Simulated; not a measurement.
# SCH4, LDA: a self-consistent calculation at fixed positions

Program: an electronic-structure code (development build), plane waves with its own PAW datasets. The system is an isolated atom, molecule or cluster in a periodic box.

## Input

Lengths are in Å, energies in eV and positions fractional. Keys for the starting density, mixing and convergence are left out.

```yaml
crystal:
  lattice:
    - [14.437764, 0.0, 0.0]
    - [0.0, 13.08279, 0.0]
    - [0.0, 0.0, 13.063084]
  atoms:
    - { symbol: S, position: [0.551759058, 0.466979618, 0.523652762] }
    - { symbol: C, position: [0.436405561, 0.503784065, 0.480218411] }
    - { symbol: H, position: [0.600644021, 0.523028431, 0.47845265] }
    - { symbol: H, position: [0.437082725, 0.559283018, 0.441381815] }
    - { symbol: H, position: [0.399355979, 0.440716982, 0.450089456] }
    - { symbol: H, position: [0.403482563, 0.525195088, 0.558618185] }
kpoints:
  mp_grid: { grid: [1, 1, 1], shift: [0.0, 0.0, 0.0] }
magnetization:
  spin_polarized: false
scf:
  occupations: { method: cold, width: 0.027 }
  lower_state_search: "off"
hamiltonian:
  pseudopotentials: { kind: paw }
  xc: lda
basis:
  ecutwfc: 420
```

## Result

- Free energy: -1173.1728 eV per cell, -195.5288 eV per atom (its zero depends on the PAW datasets)
- Energy extrapolated to zero smearing: -1173.1728 eV per cell
- Valence electrons: 14
- k-points at the start of the run: 1
- Spin: not polarised

Electrons near each atom are the smooth valence density's integral over a sphere (radii in Å: S 1.32, C 1.06, H 0.66). The spheres may overlap, only waves up to 11 Å⁻¹ are summed, and the values aren't ionic charges.

| Atom | Electrons |
|---|---|
| S 1 | 5.81 |
| C 2 | 4.67 |
| H 3 | 0.94 |
| H 4 | 1.17 |
| H 5 | 0.90 |
| H 6 | 0.78 |

Long-wave Fourier components of the smooth valence density, as its integral over the cell times exp(-iG·r), in electrons:

| h k l | d, Å | Re | Im |
|---|---|---|---|
| 1 0 0 | 14.438 | -12.4 | -0.52 |
| 0 1 0 | 13.083 | -13.2 | -0.87 |
| 0 0 1 | 13.063 | -13.2 | 0.00 |
| 1 1 0 | 9.695 | 12.1 | 1.32 |
| 1 -1 0 | 9.695 | 11.3 | -0.26 |
| 1 0 1 | 9.687 | 11.2 | 0.46 |
| 1 0 -1 | 9.687 | 12.2 | 0.51 |
| 0 1 1 | 9.244 | 12.7 | 0.82 |
| 0 1 -1 | 9.244 | 12.4 | 0.83 |
| 1 1 1 | 7.785 | -11.1 | -1.14 |
| 1 1 -1 | 7.785 | -11.8 | -1.36 |
| 1 -1 1 | 7.785 | -10.1 | 0.18 |
| 1 -1 -1 | 7.785 | -11.3 | 0.31 |
| 2 0 0 | 7.219 | 8.28 | 0.82 |

This state isn't known to be the ground state.
